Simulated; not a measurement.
# ZrB2, r2SCANh: a self-consistent calculation at fixed positions

Program: an electronic-structure code (development build), plane waves with its own PAW datasets. The cell is strained, with displaced atoms. It was generated, and needn't be a real material.

## Input

Lengths are in Å, energies in eV and positions fractional. Keys for the starting density, mixing and convergence are left out.

```yaml
crystal:
  lattice:
    - [1.610212, 2.807541, -0.030984]
    - [-1.626891, 2.81717, 0.021111]
    - [-0.05806, -0.006353, 3.636458]
  atoms:
    - { symbol: Zr, position: [0.015207, 0.0107, 0.017271] }
    - { symbol: B, position: [0.326321, 0.335418, 0.523147] }
    - { symbol: B, position: [0.667832, 0.612459, 0.489604] }
kpoints:
  mp_grid: { grid: [4, 4, 3], shift: [0, 0, 0] }
magnetization:
  spin_polarized: false
scf:
  occupations: { method: fermi_dirac }
hamiltonian:
  pseudopotentials: { kind: paw }
  xc: r2scanh
basis:
  ecutwfc: 500
```

## Result

The hybrid ran on the mesh above. Its free energy and density were then corrected to a 6×6×5 mesh, by adding the change that an r2SCAN run showed between the two meshes.

- Free energy: -4510.6552 eV per cell, -1503.5517 eV per atom (its zero depends on the PAW datasets)
- Valence electrons: 18
- k-points at the start of the run: 26
- Spin: not polarised

Electrons near each atom are the smooth valence density's integral over a sphere (radii in Å: Zr 1.40, B 1.15). The spheres may overlap, only waves up to 11 Å⁻¹ are summed, and the values aren't ionic charges.

| Atom | Electrons |
|---|---|
| Zr 1 | 10.19 |
| B 2 | 3.10 |
| B 3 | 3.11 |

Long-wave Fourier components of the smooth valence density, as its integral over the cell times exp(-iG·r), in electrons:

| h k l | d, Å | Re | Im |
|---|---|---|---|
| 0 0 1 | 3.635 | 3.66 | -0.65 |
| 1 1 0 | 2.812 | 4.44 | -1.06 |
| 0 1 0 | 2.812 | 3.77 | -0.65 |
| 1 0 0 | 2.797 | 4.13 | -0.54 |
| 0 1 1 | 2.253 | 5.00 | -0.53 |
| 1 0 -1 | 2.249 | 4.46 | 0.08 |
| 1 1 -1 | 2.228 | 4.47 | -0.05 |
| 1 1 1 | 2.220 | 3.98 | -0.95 |
| 0 1 -1 | 2.197 | 4.49 | 0.32 |
| 1 0 1 | 2.186 | 4.39 | -0.75 |
| 0 0 2 | 1.817 | 3.03 | -0.58 |
| 1 2 0 | 1.627 | 1.99 | -0.34 |
| 2 1 0 | 1.618 | 1.93 | -0.43 |
| 1 -1 0 | 1.618 | 2.03 | -0.09 |

This state isn't known to be the ground state.
